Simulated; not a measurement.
# Mg2C8Ir6, PBE: a self-consistent calculation at fixed positions

Program: an electronic-structure code (development build), plane waves with its own PAW datasets. The cell is a known structure type with other elements put in, then strained and with its atoms displaced. It was generated, and needn't be a real material.

## Input

Lengths are in Å, energies in eV and positions fractional. Keys for the starting density, mixing and convergence are left out.

```yaml
crystal:
  lattice:
    - [2.964103, 0.022553, 0.005299]
    - [1.43614, -5.939888, -0.009423]
    - [-0.017753, -0.019868, -9.918068]
  atoms:
    - { symbol: Mg, position: [0.507589, 0.003444, 0.001447] }
    - { symbol: Mg, position: [0.496865, 0.999264, 0.497886] }
    - { symbol: C, position: [0.172083, 0.682702, 0.890349] }
    - { symbol: C, position: [0.839681, 0.303644, 0.392004] }
    - { symbol: C, position: [0.853417, 0.305415, 0.105409] }
    - { symbol: C, position: [0.143565, 0.691046, 0.610097] }
    - { symbol: C, position: [0.390846, 0.242936, 0.746924] }
    - { symbol: C, position: [0.615857, 0.756639, 0.248552] }
    - { symbol: Ir, position: [0.024067, 0.971258, 0.753282] }
    - { symbol: Ir, position: [0.985104, 0.031786, 0.249508] }
    - { symbol: C, position: [0.651912, 0.692243, 0.749203] }
    - { symbol: C, position: [0.354085, 0.310901, 0.250533] }
    - { symbol: Ir, position: [0.20042, 0.601843, 0.393575] }
    - { symbol: Ir, position: [0.800672, 0.403965, 0.892661] }
    - { symbol: Ir, position: [0.790764, 0.395666, 0.607539] }
    - { symbol: Ir, position: [0.186077, 0.596322, 0.108881] }
kpoints:
  mp_grid: { grid: [6, 3, 2], shift: [0.5, 0.5, 0.5] }
magnetization:
  spin_polarized: false
scf:
  occupations: { method: fermi_dirac }
  lower_state_search: "off"
hamiltonian:
  pseudopotentials: { kind: paw }
  xc: pbe
basis:
  ecutwfc: 420
```

## Result

- Free energy: -77446.4914 eV per cell, -4840.4057 eV per atom (its zero depends on the PAW datasets)
- Energy extrapolated to zero smearing: -77446.3255 eV per cell
- Valence electrons: 154
- k-points at the start of the run: 18
- Spin: not polarised

Electrons near each atom are the smooth valence density's integral over a sphere (radii in Å: Mg 1.40, C 1.06, Ir 1.40). The spheres may overlap, only waves up to 11 Å⁻¹ are summed, and the values aren't ionic charges.

| Atom | Electrons |
|---|---|
| Mg 1 | 9.04 |
| Mg 2 | 9.04 |
| C 3 | 3.68 |
| C 4 | 3.66 |
| C 5 | 3.68 |
| C 6 | 3.64 |
| C 7 | 3.78 |
| C 8 | 3.76 |
| Ir 9 | 16.33 |
| Ir 10 | 16.35 |
| C 11 | 3.70 |
| C 12 | 3.70 |
| Ir 13 | 16.17 |
| Ir 14 | 16.24 |
| Ir 15 | 16.22 |
| Ir 16 | 16.22 |

Long-wave Fourier components of the smooth valence density, as its integral over the cell times exp(-iG·r), in electrons:

| h k l | d, Å | Re | Im |
|---|---|---|---|
| 0 0 1 | 9.918 | 0.21 | -0.14 |
| 0 1 0 | 5.951 | -8.06 | -0.70 |
| 0 1 1 | 5.112 | 7.74 | -0.31 |
| 0 1 -1 | 5.094 | -8.29 | 0.12 |
| 0 0 2 | 4.959 | -8.72 | 0.28 |
| 0 1 2 | 3.817 | -16.4 | 0.11 |
| 0 1 -2 | 3.802 | -14.7 | -0.54 |
| 0 0 3 | 3.306 | -0.92 | -0.58 |
| 0 2 0 | 2.975 | 30.2 | -0.83 |
| 0 1 3 | 2.895 | 16.1 | -1.47 |
| 1 0 0 | 2.886 | 16.1 | 0.15 |
| 0 1 -3 | 2.885 | -16.3 | -0.17 |
| 1 1 0 | 2.866 | 16.1 | 0.20 |
| 0 2 1 | 2.853 | -21.0 | -0.46 |

This state isn't known to be the ground state.
